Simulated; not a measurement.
# Os2P4, CAM-B3LYP: a self-consistent calculation at fixed positions

Program: an electronic-structure code (development build), plane waves with its own PAW datasets. The cell is a known structure type with other elements put in, at an estimated volume. It was generated, and needn't be a real material.

## Input

Lengths are in Å, energies in eV and positions fractional. Keys for the starting density, mixing and convergence are left out.

```yaml
crystal:
  lattice:
    - [5.221098, 0.0, 0.0]
    - [0.0, 5.972207, 0.0]
    - [0.0, 0.0, 2.906699]
  atoms:
    - { symbol: Os, position: [0.0, 0.0, 0.0] }
    - { symbol: Os, position: [0.5, 0.5, 0.5] }
    - { symbol: P, position: [0.1701, 0.3671, 0.0] }
    - { symbol: P, position: [0.8299, 0.6329, 0.0] }
    - { symbol: P, position: [0.6701, 0.1329, 0.5] }
    - { symbol: P, position: [0.3299, 0.8671, 0.5] }
kpoints:
  mp_grid: { grid: [2, 2, 4], shift: [0, 0, 0] }
magnetization:
  spin_polarized: false
scf:
  occupations: { method: fermi_dirac }
hamiltonian:
  pseudopotentials: { kind: paw }
  xc: cam_b3lyp
basis:
  ecutwfc: 420
```

## Result

The hybrid ran on the mesh above. Its free energy and density were then corrected to a 4×3×6 mesh, by adding the change that a BLYP run showed between the two meshes.

- Free energy: -25868.8350 eV per cell, -4311.4725 eV per atom (its zero depends on the PAW datasets)
- Valence electrons: 52
- k-points at the start of the run: 12
- Spin: not polarised

Electrons near each atom are the smooth valence density's integral over a sphere (radii in Å: Os 1.40, P 1.39). The spheres may overlap, only waves up to 11 Å⁻¹ are summed, and the values aren't ionic charges.

| Atom | Electrons |
|---|---|
| Os 1 | 15.34 |
| Os 2 | 15.34 |
| P 3 | 4.93 |
| P 4 | 4.93 |
| P 5 | 4.93 |
| P 6 | 4.93 |

Long-wave Fourier components of the smooth valence density, as its integral over the cell times exp(-iG·r), in electrons:

| h k l | d, Å | Re | Im |
|---|---|---|---|
| 1 1 0 | 3.931 | 19.2 | 0.00 |
| 1 -1 0 | 3.931 | 19.2 | 0.00 |
| 0 2 0 | 2.986 | 17.3 | 0.00 |
| 0 1 1 | 2.614 | 12.3 | 0.00 |
| 0 1 -1 | 2.614 | 12.3 | 0.00 |
| 2 0 0 | 2.611 | 12.8 | 0.00 |
| 1 2 0 | 2.592 | 3.98 | 0.00 |
| 1 -2 0 | 2.592 | -3.98 | 0.00 |
| 1 0 1 | 2.540 | 17.4 | 0.00 |
| 1 0 -1 | 2.540 | 17.4 | 0.00 |
| 2 1 0 | 2.392 | -2.30 | 0.00 |
| 2 -1 0 | 2.392 | 2.30 | 0.00 |
| 1 1 1 | 2.337 | -2.16 | 0.00 |
| 1 1 -1 | 2.337 | -2.16 | 0.00 |

This state isn't known to be the ground state.
